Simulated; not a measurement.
# F8Ba2Cu2, PBE: a self-consistent calculation at fixed positions

Program: an electronic-structure code (development build), plane waves with its own PAW datasets. The cell is strained, with displaced atoms. It was generated, and needn't be a real material.

## Input

Lengths are in Å, energies in eV and positions fractional. Keys for the starting density, mixing and convergence are left out.

```yaml
crystal:
  lattice:
    - [4.603393, 0.019478, -0.024533]
    - [2.271296, -7.178414, -0.073772]
    - [0.030425, -0.048871, -5.686715]
  atoms:
    - { symbol: F, position: [0.944551, 0.138691, 0.94036] }
    - { symbol: F, position: [0.050871, 0.846704, 0.469497] }
    - { symbol: F, position: [0.526165, 0.039747, 0.667248] }
    - { symbol: F, position: [0.506076, 0.945294, 0.145455] }
    - { symbol: F, position: [0.295243, 0.388495, 0.730732] }
    - { symbol: F, position: [0.668831, 0.607235, 0.256653] }
    - { symbol: F, position: [0.395854, 0.302564, 0.22746] }
    - { symbol: F, position: [0.739714, 0.6299, 0.765241] }
    - { symbol: Ba, position: [0.19957, 0.72717, 0.00536] }
    - { symbol: Ba, position: [0.863252, 0.266912, 0.42537] }
    - { symbol: Cu, position: [0.381394, 0.188465, 0.960881] }
    - { symbol: Cu, position: [0.56425, 0.807419, 0.464936] }
kpoints:
  mp_grid: { grid: [4, 3, 3], shift: [0.0, 0.5, 0.0] }
magnetization:
  spin_polarized: false
scf:
  occupations: { method: fermi_dirac }
  lower_state_search: "off"
hamiltonian:
  pseudopotentials: { kind: paw }
  xc: pbe
basis:
  ecutwfc: 420
```

## Result

- Free energy: -31625.0387 eV per cell, -2635.4199 eV per atom (its zero depends on the PAW datasets)
- Energy extrapolated to zero smearing: -31624.9424 eV per cell
- Valence electrons: 114
- k-points at the start of the run: 19
- Spin: not polarised

Electrons near each atom are the smooth valence density's integral over a sphere (radii in Å: F 0.96, Ba 1.40, Cu 1.40). The spheres may overlap, only waves up to 11 Å⁻¹ are summed, and the values aren't ionic charges.

| Atom | Electrons |
|---|---|
| F 1 | 6.66 |
| F 2 | 6.64 |
| F 3 | 6.66 |
| F 4 | 6.70 |
| F 5 | 6.67 |
| F 6 | 6.73 |
| F 7 | 6.78 |
| F 8 | 6.66 |
| Ba 9 | 7.33 |
| Ba 10 | 7.33 |
| Cu 11 | 19.06 |
| Cu 12 | 18.49 |

Long-wave Fourier components of the smooth valence density, as the integral over the cell of the density times exp(-iG·r), in electrons:

| h k l | d, Å | Re | Im |
|---|---|---|---|
| 0 1 0 | 7.187 | 14.9 | -0.45 |
| 0 0 1 | 5.686 | 1.54 | -1.14 |
| 0 1 1 | 4.497 | 8.95 | -26.8 |
| 0 1 -1 | 4.422 | -6.96 | -26.3 |
| 1 0 0 | 4.395 | -32.3 | -2.33 |
| 1 1 0 | 4.373 | -28.2 | -4.31 |
| 0 2 0 | 3.594 | -27.5 | -2.54 |
| 1 1 1 | 3.493 | -11.2 | 7.87 |
| 1 0 1 | 3.486 | 4.96 | -14.0 |
| 1 0 -1 | 3.469 | -4.49 | -24.1 |
| 1 1 -1 | 3.441 | 5.61 | 18.5 |
| 1 -1 0 | 3.334 | 10.6 | -1.74 |
| 1 2 0 | 3.305 | 14.5 | 3.79 |
| 0 2 1 | 3.062 | 11.7 | -22.0 |

This state isn't known to be the ground state.
